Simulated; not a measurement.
# NBiCa3, r2SCAN: a self-consistent calculation at fixed positions

Program: an electronic-structure code (development build), plane waves with its own PAW datasets. The cell is strained, with displaced atoms. It was generated, and needn't be a real material.

## Input

Lengths are in Å, energies in eV and positions fractional. Keys for the starting density, mixing and convergence are left out.

```yaml
crystal:
  lattice:
    - [4.89874, -0.002109, 0.086363]
    - [-0.002109, 4.874225, 0.048242]
    - [0.086363, 0.048242, 5.014029]
  atoms:
    - { symbol: "N", position: [0.526673, 0.474695, 0.511599] }
    - { symbol: Bi, position: [0.016382, 0.990997, 0.992935] }
    - { symbol: Ca, position: [0.005408, 0.483969, 0.490406] }
    - { symbol: Ca, position: [0.526143, 0.015034, 0.501042] }
    - { symbol: Ca, position: [0.532891, 0.499574, 0.009103] }
kpoints:
  mp_grid: { grid: [4, 4, 4], shift: [0.0, 0.5, 0.0] }
magnetization:
  spin_polarized: false
scf:
  occupations: { method: cold, width: 0.0727 }
  lower_state_search: "off"
hamiltonian:
  pseudopotentials: { kind: paw }
  xc: r2scan
basis:
  ecutwfc: 500
```

## Result

- Free energy: -18266.7611 eV per cell, -3653.3522 eV per atom (its zero depends on the PAW datasets)
- Energy extrapolated to zero smearing: -18266.7611 eV per cell
- Valence electrons: 50
- k-points at the start of the run: 32
- Spin: not polarised

Electrons near each atom are the smooth valence density's integral over a sphere (radii in Å: N 1.02, Bi 1.40, Ca 1.40). The spheres may overlap, only waves up to 11 Å⁻¹ are summed, and the values aren't ionic charges.

| Atom | Electrons |
|---|---|
| N 1 | 4.78 |
| Bi 2 | 13.02 |
| Ca 3 | 8.51 |
| Ca 4 | 8.55 |
| Ca 5 | 8.47 |

Long-wave Fourier components of the smooth valence density, as the integral over the cell of the density times exp(-iG·r), in electrons:

| h k l | d, Å | Re | Im |
|---|---|---|---|
| 0 0 1 | 5.011 | -0.61 | 0.01 |
| 1 0 0 | 4.896 | -0.38 | 2.15 |
| 0 1 0 | 4.873 | -0.60 | -1.59 |
| 1 0 1 | 3.565 | 7.24 | -1.13 |
| 0 1 1 | 3.528 | 7.04 | 3.30 |
| 0 1 -1 | 3.460 | 6.90 | 1.47 |
| 1 -1 0 | 3.457 | 6.56 | -2.78 |
| 1 1 0 | 3.452 | 7.03 | -0.54 |
| 1 0 -1 | 3.443 | 6.86 | -1.19 |
| 1 1 1 | 2.895 | 20.1 | -1.88 |
| 1 -1 1 | 2.860 | 20.2 | -1.76 |
| 1 -1 -1 | 2.831 | 19.8 | -2.83 |
| 1 1 -1 | 2.793 | 19.5 | -2.93 |
| 0 0 2 | 2.506 | 23.3 | 0.10 |

This state isn't known to be the ground state.
